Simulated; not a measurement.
# Rh3Pa, HSE06 with spin-orbit coupling: a self-consistent calculation at fixed positions

Program: an electronic-structure code (development build), plane waves with its own PAW datasets. The cell is strained, with displaced atoms. It was generated, and needn't be a real material.

## Input

Lengths are in Å, energies in eV and positions fractional. Keys for the starting density, mixing and convergence are left out.

```yaml
crystal:
  lattice:
    - [4.025641, -0.001275, 0.000146]
    - [-0.001275, 4.02449, -0.002454]
    - [0.000146, -0.002454, 4.019506]
  atoms:
    - { symbol: Rh, position: [0.977358, 0.50294, 0.518222] }
    - { symbol: Rh, position: [0.506916, 0.011189, 0.506996] }
    - { symbol: Rh, position: [0.50599, 0.495873, 0.999717] }
    - { symbol: Pa, position: [0.0011, 0.00906, 0.000541] }
kpoints:
  mp_grid: { grid: [3, 3, 3], shift: [0, 0, 0] }
magnetization:
  noncollinear: true
  spin_orbit: true
scf:
  occupations: { method: fermi_dirac }
hamiltonian:
  pseudopotentials: { kind: paw_fr }
  xc: hse06
basis:
  ecutwfc: 420
```

## Result

The hybrid ran on the mesh above. Its free energy and density were then corrected to a 5×5×5 mesh, by adding the change that a PBE run showed between the two meshes.

- Free energy: -32900.1222 eV per cell, -8225.0305 eV per atom (its zero depends on the PAW datasets)
- Valence electrons: 64
- k-points at the start of the run: 14
- Spin: spinor wavefunctions, with every site's spin moment under 0.01 μB

Electrons near each atom are the smooth valence density's integral over a sphere (radii in Å: Rh 1.40, Pa 1.40). The spheres may overlap, only waves up to 11 Å⁻¹ are summed, and the values aren't ionic charges.

| Atom | Electrons |
|---|---|
| Rh 1 | 16.50 |
| Rh 2 | 16.49 |
| Rh 3 | 16.49 |
| Pa 4 | 9.81 |

Long-wave Fourier components of the smooth valence density, as its integral over the cell times exp(-iG·r), in electrons:

| h k l | d, Å | Re | Im |
|---|---|---|---|
| 1 0 0 | 4.026 | -6.09 | 2.86 |
| 0 1 0 | 4.024 | -6.01 | -1.43 |
| 0 0 1 | 4.019 | -5.88 | 2.08 |
| 1 -1 0 | 2.847 | -6.00 | -2.34 |
| 0 1 -1 | 2.846 | -6.15 | 0.76 |
| 1 1 0 | 2.845 | -5.98 | -0.48 |
| 1 0 1 | 2.845 | -6.14 | -0.82 |
| 1 0 -1 | 2.844 | -5.77 | -2.21 |
| 0 1 1 | 2.842 | -6.13 | -0.73 |
| 1 -1 1 | 2.324 | 27.1 | -0.16 |
| 1 1 -1 | 2.323 | 26.8 | 1.10 |
| 1 -1 -1 | 2.322 | 26.7 | 2.40 |
| 1 1 1 | 2.321 | 26.9 | -1.46 |
| 2 0 0 | 2.013 | 21.3 | 0.79 |

This state isn't known to be the ground state.
